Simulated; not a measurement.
# ZrCo3Pt2, a composed functional: a self-consistent calculation at fixed positions

Program: an electronic-structure code (development build), plane waves with its own PAW datasets. The cell is a known structure type with other elements put in, then strained and with its atoms displaced. It was generated, and needn't be a real material.

## Input

Lengths are in Å, energies in eV and positions fractional. Keys for the starting density, mixing and convergence are left out.

```yaml
crystal:
  lattice:
    - [2.619581, 4.62554, 0.056994]
    - [-2.749879, 4.700768, 0.028481]
    - [0.017842, 0.03088, 3.278283]
  atoms:
    - { symbol: Zr, position: [0.992862, 0.022685, 0.973224] }
    - { symbol: Co, position: [0.519862, 0.515642, 0.478051] }
    - { symbol: Co, position: [0.495022, 0.982253, 0.483011] }
    - { symbol: Co, position: [0.009779, 0.487902, 0.468666] }
    - { symbol: Pt, position: [0.337176, 0.329964, 0.01917] }
    - { symbol: Pt, position: [0.674281, 0.667474, 0.009811] }
kpoints:
  mp_grid: { grid: [4, 4, 6], shift: [0.0, 0.5, 0.5] }
magnetization:
  spin_polarized: false
scf:
  occupations: { method: fermi_dirac }
  lower_state_search: "off"
hamiltonian:
  pseudopotentials: { kind: paw }
  xc: { exchange: r2scan, correlation: pbe }
basis:
  ecutwfc: 500
```

## Result

- Free energy: -44652.1744 eV per cell, -7442.0291 eV per atom (its zero depends on the PAW datasets)
- Energy extrapolated to zero smearing: -44652.0469 eV per cell
- Valence electrons: 99
- k-points at the start of the run: 48
- Spin: not polarised

Electrons near each atom are the smooth valence density's integral over a sphere (radii in Å: Zr 1.40, Co 1.39, Pt 1.40). The spheres may overlap, only waves up to 11 Å⁻¹ are summed, and the values aren't ionic charges.

| Atom | Electrons |
|---|---|
| Zr 1 | 9.81 |
| Co 2 | 17.87 |
| Co 3 | 17.81 |
| Co 4 | 18.02 |
| Pt 5 | 17.77 |
| Pt 6 | 18.07 |

Long-wave Fourier components of the smooth valence density, as its integral over the cell times exp(-iG·r), in electrons:

| h k l | d, Å | Re | Im |
|---|---|---|---|
| 0 1 0 | 4.709 | -20.5 | 0.60 |
| 1 1 0 | 4.661 | -21.6 | -6.05 |
| 1 0 0 | 4.596 | -20.3 | 1.35 |
| 0 0 1 | 3.278 | -9.50 | -6.87 |
| 1 2 0 | 2.723 | 13.6 | 0.21 |
| 1 1 1 | 2.705 | 6.77 | 8.04 |
| 1 0 1 | 2.693 | 6.87 | 2.55 |
| 0 1 -1 | 2.691 | 7.31 | -6.76 |
| 0 1 1 | 2.690 | 6.80 | 2.05 |
| 1 -1 0 | 2.684 | 12.6 | 2.37 |
| 1 1 -1 | 2.658 | 6.66 | 0.52 |
| 2 1 0 | 2.657 | 12.8 | 5.15 |
| 1 0 -1 | 2.645 | 7.74 | -2.04 |
| 0 2 0 | 2.355 | 27.5 | 0.61 |

This state isn't known to be the ground state.
